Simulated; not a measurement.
# Sr8O6Fe2, r2SCAN: a self-consistent calculation at fixed positions

Program: an electronic-structure code (development build), plane waves with its own PAW datasets. The cell is a known structure type with other elements put in, at an estimated volume. It was generated, and needn't be a real material.

## Input

Lengths are in Å, energies in eV and positions fractional. Keys for the starting density, mixing and convergence are left out.

```yaml
crystal:
  lattice:
    - [0.0, 6.465093, 0.0]
    - [6.091295, -3.232547, 0.0]
    - [3.715762, 0.0, -8.345747]
  atoms:
    - { symbol: Sr, position: [0.868, 0.4144, 0.369] }
    - { symbol: Sr, position: [0.5464, 0.4144, 0.869] }
    - { symbol: O, position: [0.6358, 0.2936, 0.157] }
    - { symbol: O, position: [0.6578, 0.2936, 0.657] }
    - { symbol: Sr, position: [0.2747, 0.2254, 0.555] }
    - { symbol: Sr, position: [0.9507, 0.2254, 0.055] }
    - { symbol: Sr, position: [0.0941, 0.6124, 0.649] }
    - { symbol: Sr, position: [0.5183, 0.6124, 0.149] }
    - { symbol: O, position: [0.2209, 0.6318, 0.891] }
    - { symbol: O, position: [0.4109, 0.6318, 0.391] }
    - { symbol: Sr, position: [0.7266, 0.7712, 0.468] }
    - { symbol: Sr, position: [0.0446, 0.7712, 0.968] }
    - { symbol: O, position: [0.8831, 0.8782, 0.704] }
    - { symbol: O, position: [0.9951, 0.8782, 0.204] }
    - { symbol: Fe, position: [0.6249, 0.957, 0.7559] }
    - { symbol: Fe, position: [0.3321, 0.957, 0.2559] }
kpoints:
  mp_grid: { grid: [3, 3, 2], shift: [0.0, 0.0, 0.0] }
magnetization:
  spin_polarized: false
scf:
  occupations: { method: methfessel_paxton, width: 0.2153 }
  lower_state_search: "off"
hamiltonian:
  pseudopotentials: { kind: paw }
  xc: r2scan
basis:
  ecutwfc: 500
```

## Result

- Free energy: -40826.9219 eV per cell, -2551.6826 eV per atom (its zero depends on the PAW datasets)
- Energy extrapolated to zero smearing: -40826.9334 eV per cell
- Valence electrons: 148
- k-points at the start of the run: 8
- Spin: not polarised

Electrons near each atom are the smooth valence density's integral over a sphere (radii in Å: Sr 1.40, O 0.95, Fe 1.40). The spheres may overlap, only waves up to 11 Å⁻¹ are summed, and the values aren't ionic charges.

| Atom | Electrons |
|---|---|
| Sr 1 | 8.11 |
| Sr 2 | 8.11 |
| O 3 | 5.63 |
| O 4 | 5.63 |
| Sr 5 | 8.18 |
| Sr 6 | 8.18 |
| Sr 7 | 8.13 |
| Sr 8 | 8.13 |
| O 9 | 5.72 |
| O 10 | 5.72 |
| Sr 11 | 8.35 |
| Sr 12 | 8.35 |
| O 13 | 5.62 |
| O 14 | 5.62 |
| Fe 15 | 15.34 |
| Fe 16 | 15.34 |

Long-wave Fourier components of the smooth valence density, as its integral over the cell times exp(-iG·r), in electrons:

| h k l | d, Å | Re | Im |
|---|---|---|---|
| 1 0 0 | 5.590 | -9.08 | 6.47 |
| 1 -1 0 | 5.590 | -9.08 | -6.47 |
| 0 1 0 | 5.565 | 5.26 | 15.1 |
| 1 0 1 | 5.157 | -9.10 | -1.27 |
| 1 -1 -1 | 5.157 | 9.10 | -1.27 |
| 0 1 2 | 4.276 | -37.6 | -16.4 |
| 1 0 -1 | 4.260 | 17.2 | -2.21 |
| 1 -1 1 | 4.260 | -17.2 | -2.21 |
| 0 0 2 | 4.173 | -20.6 | -5.55 |
| 1 0 2 | 3.729 | 22.4 | -9.77 |
| 1 -1 -2 | 3.729 | 22.4 | 9.77 |
| 1 1 1 | 3.437 | -15.9 | -8.13 |
| 1 -2 -1 | 3.437 | 15.9 | -8.13 |
| 2 -1 0 | 3.232 | -7.74 | 0.00 |

This state isn't known to be the ground state.
